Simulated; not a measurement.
# KAg2PSe4, a composed functional: a self-consistent calculation at fixed positions

Program: an electronic-structure code (development build), plane waves with its own PAW datasets. The cell is a known structure type with other elements put in, then strained and with its atoms displaced. It was generated, and needn't be a real material.

## Input

Lengths are in Å, energies in eV and positions fractional. Keys for the starting density, mixing and convergence are left out.

```yaml
crystal:
  lattice:
    - [-3.395283, 3.342762, 4.107286]
    - [3.333597, -3.347631, 4.061056]
    - [3.37714, 3.329488, -4.111248]
  atoms:
    - { symbol: K, position: [0.48665, 0.512818, 0.008537] }
    - { symbol: Ag, position: [0.752794, 0.226337, 0.509814] }
    - { symbol: Ag, position: [0.243377, 0.757711, 0.483729] }
    - { symbol: P, position: [0.982332, 0.982584, 0.002752] }
    - { symbol: Se, position: [0.331444, 0.33539, 0.371063] }
    - { symbol: Se, position: [0.690473, 0.060771, 0.006528] }
    - { symbol: Se, position: [0.972504, 0.97448, 0.657018] }
    - { symbol: Se, position: [0.034302, 0.666931, 0.982616] }
kpoints:
  mp_grid: { grid: [4, 4, 4], shift: [0.5, 0.0, 0.0] }
magnetization:
  spin_polarized: false
scf:
  occupations: { method: methfessel_paxton, width: 0.0572 }
  lower_state_search: "off"
hamiltonian:
  pseudopotentials: { kind: paw }
  xc: { exchange: r2scan, correlation: pbesol }
basis:
  ecutwfc: 500
```

## Result

- Free energy: -39471.1695 eV per cell, -4933.8962 eV per atom (its zero depends on the PAW datasets)
- Energy extrapolated to zero smearing: -39471.1695 eV per cell
- Valence electrons: 116
- k-points at the start of the run: 32
- Spin: not polarised

Electrons near each atom are the smooth valence density's integral over a sphere (radii in Å: K 1.40, Ag 1.40, P 1.39, Se 1.40). The spheres may overlap, only waves up to 11 Å⁻¹ are summed, and the values aren't ionic charges.

| Atom | Electrons |
|---|---|
| K 1 | 7.86 |
| Ag 2 | 18.14 |
| Ag 3 | 18.08 |
| P 4 | 5.94 |
| Se 5 | 15.26 |
| Se 6 | 15.47 |
| Se 7 | 15.41 |
| Se 8 | 15.51 |

Long-wave Fourier components of the smooth valence density, as its integral over the cell times exp(-iG·r), in electrons:

| h k l | d, Å | Re | Im |
|---|---|---|---|
| 1 0 -1 | 5.223 | 13.6 | -1.59 |
| 0 1 -1 | 5.170 | 5.75 | -1.07 |
| 1 0 0 | 5.164 | 12.6 | 0.00 |
| 0 1 0 | 5.147 | 12.0 | -1.78 |
| 1 -1 0 | 4.744 | -13.0 | 2.67 |
| 0 0 1 | 4.718 | -11.7 | 1.33 |
| 1 1 -1 | 4.084 | -30.5 | 0.33 |
| 1 -1 -1 | 3.355 | 2.96 | -1.48 |
| 1 -1 1 | 3.336 | 5.24 | 0.49 |
| 2 0 -1 | 3.110 | 28.9 | -33.7 |
| 1 1 -2 | 3.106 | 32.7 | 37.2 |
| 0 2 -1 | 3.080 | 27.0 | -35.7 |
| 1 1 0 | 3.071 | 34.1 | 36.9 |
| 2 -1 -1 | 2.831 | -8.56 | -23.1 |

This state isn't known to be the ground state.
